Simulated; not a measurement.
# B2O6Li2Cd2, r2SCAN: a self-consistent calculation at fixed positions

Program: an electronic-structure code (development build), plane waves with its own PAW datasets. The cell is a known structure type with other elements put in, at an estimated volume, with no exact symmetry. It was generated, and needn't be a real material.

## Input

Lengths are in Å, energies in eV and positions fractional. Keys for the starting density, mixing and convergence are left out.

```yaml
crystal:
  lattice:
    - [1.96486561, 4.02399999, 2.62285959]
    - [6.04700165, 0.00466026, -0.00749079]
    - [-0.02611265, 0.13006687, -5.25166734]
  atoms:
    - { symbol: B, position: [0.181102, 0.691655, 0.936102] }
    - { symbol: B, position: [0.828292, 0.280174, 0.074664] }
    - { symbol: O, position: [0.364293, 0.835657, 0.842429] }
    - { symbol: O, position: [0.646637, 0.160032, 0.133338] }
    - { symbol: O, position: [0.246598, 0.684924, 0.196624] }
    - { symbol: O, position: [0.731242, 0.289568, 0.777192] }
    - { symbol: Li, position: [0.410708, 0.345895, 0.346506] }
    - { symbol: Li, position: [0.584418, 0.648453, 0.666209] }
    - { symbol: Cd, position: [0.108836, 0.277227, 0.716438] }
    - { symbol: Cd, position: [0.827926, 0.755348, 0.240405] }
    - { symbol: O, position: [0.106375, 0.299408, 0.334638] }
    - { symbol: O, position: [0.973462, 0.682935, 0.718557] }
kpoints:
  mp_grid: { grid: [5, 4, 4], shift: [0.0, 0.0, 0.0] }
magnetization:
  spin_polarized: false
scf:
  occupations: { method: fermi_dirac }
  lower_state_search: "off"
hamiltonian:
  pseudopotentials: { kind: paw }
  xc: r2scan
basis:
  ecutwfc: 500
```

## Result

- Free energy: -20676.6279 eV per cell, -1723.0523 eV per atom (its zero depends on the PAW datasets)
- Energy extrapolated to zero smearing: -20676.6279 eV per cell
- Valence electrons: 88
- k-points at the start of the run: 42
- Spin: not polarised

Electrons near each atom are the smooth valence density's integral over a sphere (radii in Å: B 1.15, O 0.95, Li 1.40, Cd 1.40). The spheres may overlap, only waves up to 11 Å⁻¹ are summed, and the values aren't ionic charges.

| Atom | Electrons |
|---|---|
| B 1 | 6.42 |
| B 2 | 4.45 |
| O 3 | 5.70 |
| O 4 | 5.77 |
| O 5 | 6.05 |
| O 6 | 5.90 |
| Li 7 | 4.43 |
| Li 8 | 3.66 |
| Cd 9 | 18.92 |
| Cd 10 | 18.79 |
| O 11 | 5.88 |
| O 12 | 6.16 |

Long-wave Fourier components of the smooth valence density, as its integral over the cell times exp(-iG·r), in electrons:

| h k l | d, Å | Re | Im |
|---|---|---|---|
| 0 1 0 | 5.455 | -8.00 | -0.30 |
| 0 0 1 | 4.469 | 3.99 | 1.05 |
| 1 0 -1 | 4.369 | -22.2 | -0.46 |
| 1 1 0 | 4.273 | -16.8 | 0.58 |
| 1 0 0 | 4.086 | 19.5 | 1.58 |
| 0 1 1 | 3.913 | 24.4 | 3.00 |
| 1 1 -1 | 3.903 | -13.3 | 0.92 |
| 0 1 -1 | 3.130 | -13.3 | 8.30 |
| 1 -1 -1 | 3.066 | -4.70 | 5.33 |
| 1 2 0 | 2.925 | -12.6 | -0.79 |
| 1 -1 0 | 2.750 | 2.80 | 6.00 |
| 0 2 0 | 2.727 | -44.1 | 2.77 |
| 1 1 1 | 2.635 | 27.5 | 6.25 |
| 1 0 -2 | 2.626 | -21.8 | 0.65 |

This state isn't known to be the ground state.
